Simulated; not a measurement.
# Zn2C2O6, r2SCAN: a self-consistent calculation at fixed positions

Program: an electronic-structure code (development build), plane waves with its own PAW datasets. The cell is strained, with displaced atoms. It was generated, and needn't be a real material.

## Input

Lengths are in Å, energies in eV and positions fractional. Keys for the starting density, mixing and convergence are left out.

```yaml
crystal:
  lattice:
    - [4.687975, 0.010747, 0.002676]
    - [-2.33468, 4.076696, -0.04915]
    - [-2.338005, 1.295889, 4.933396]
  atoms:
    - { symbol: Zn, position: [0.008727, 0.99723, 0.997198] }
    - { symbol: Zn, position: [0.510118, 0.496337, 0.510606] }
    - { symbol: C, position: [0.258622, 0.754747, 0.756282] }
    - { symbol: C, position: [0.74649, 0.259561, 0.248022] }
    - { symbol: O, position: [0.530043, 0.754128, 0.753538] }
    - { symbol: O, position: [0.248893, 0.033045, 0.751147] }
    - { symbol: O, position: [0.977716, 0.47782, 0.753188] }
    - { symbol: O, position: [0.470446, 0.257098, 0.238917] }
    - { symbol: O, position: [0.738977, 0.968001, 0.237403] }
    - { symbol: O, position: [0.037162, 0.530733, 0.251493] }
kpoints:
  mp_grid: { grid: [5, 5, 4], shift: [0.5, 0.0, 0.5] }
magnetization:
  spin_polarized: false
scf:
  occupations: { method: fermi_dirac, width: 0.0321 }
  lower_state_search: "off"
hamiltonian:
  pseudopotentials: { kind: paw }
  xc: r2scan
basis:
  ecutwfc: 500
```

## Result

- Free energy: -10565.9335 eV per cell, -1056.5933 eV per atom (its zero depends on the PAW datasets)
- Energy extrapolated to zero smearing: -10565.9335 eV per cell
- Valence electrons: 68
- k-points at the start of the run: 50
- Spin: not polarised

Electrons near each atom are the smooth valence density's integral over a sphere (radii in Å: Zn 1.40, C 1.06, O 0.95). The spheres may overlap, only waves up to 11 Å⁻¹ are summed, and the values aren't ionic charges.

| Atom | Electrons |
|---|---|
| Zn 1 | 11.48 |
| Zn 2 | 11.37 |
| C 3 | 5.71 |
| C 4 | 5.52 |
| O 5 | 6.02 |
| O 6 | 5.97 |
| O 7 | 5.97 |
| O 8 | 6.03 |
| O 9 | 5.88 |
| O 10 | 5.94 |

Long-wave Fourier components of the smooth valence density, as the integral over the cell of the density times exp(-iG·r), in electrons:

| h k l | d, Å | Re | Im |
|---|---|---|---|
| 0 0 1 | 4.950 | 1.21 | 0.85 |
| 0 1 0 | 3.959 | -0.21 | 0.20 |
| 1 0 0 | 3.917 | -0.47 | -0.36 |
| 1 -1 -1 | 3.901 | -0.08 | -0.59 |
| 1 0 -1 | 3.587 | 6.91 | -0.73 |
| 1 -1 0 | 3.580 | 7.26 | -1.22 |
| 0 1 1 | 3.541 | 7.70 | 0.29 |
| 0 1 -1 | 2.779 | 25.3 | 0.18 |
| 1 0 1 | 2.729 | 24.2 | -0.77 |
| 1 -1 -2 | 2.721 | 24.7 | -0.14 |
| 0 0 2 | 2.475 | -11.2 | -1.35 |
| 1 0 -2 | 2.412 | -0.34 | -1.40 |
| 1 -1 1 | 2.411 | 0.08 | 0.88 |
| 0 1 2 | 2.375 | -0.44 | 0.30 |

This state isn't known to be the ground state.
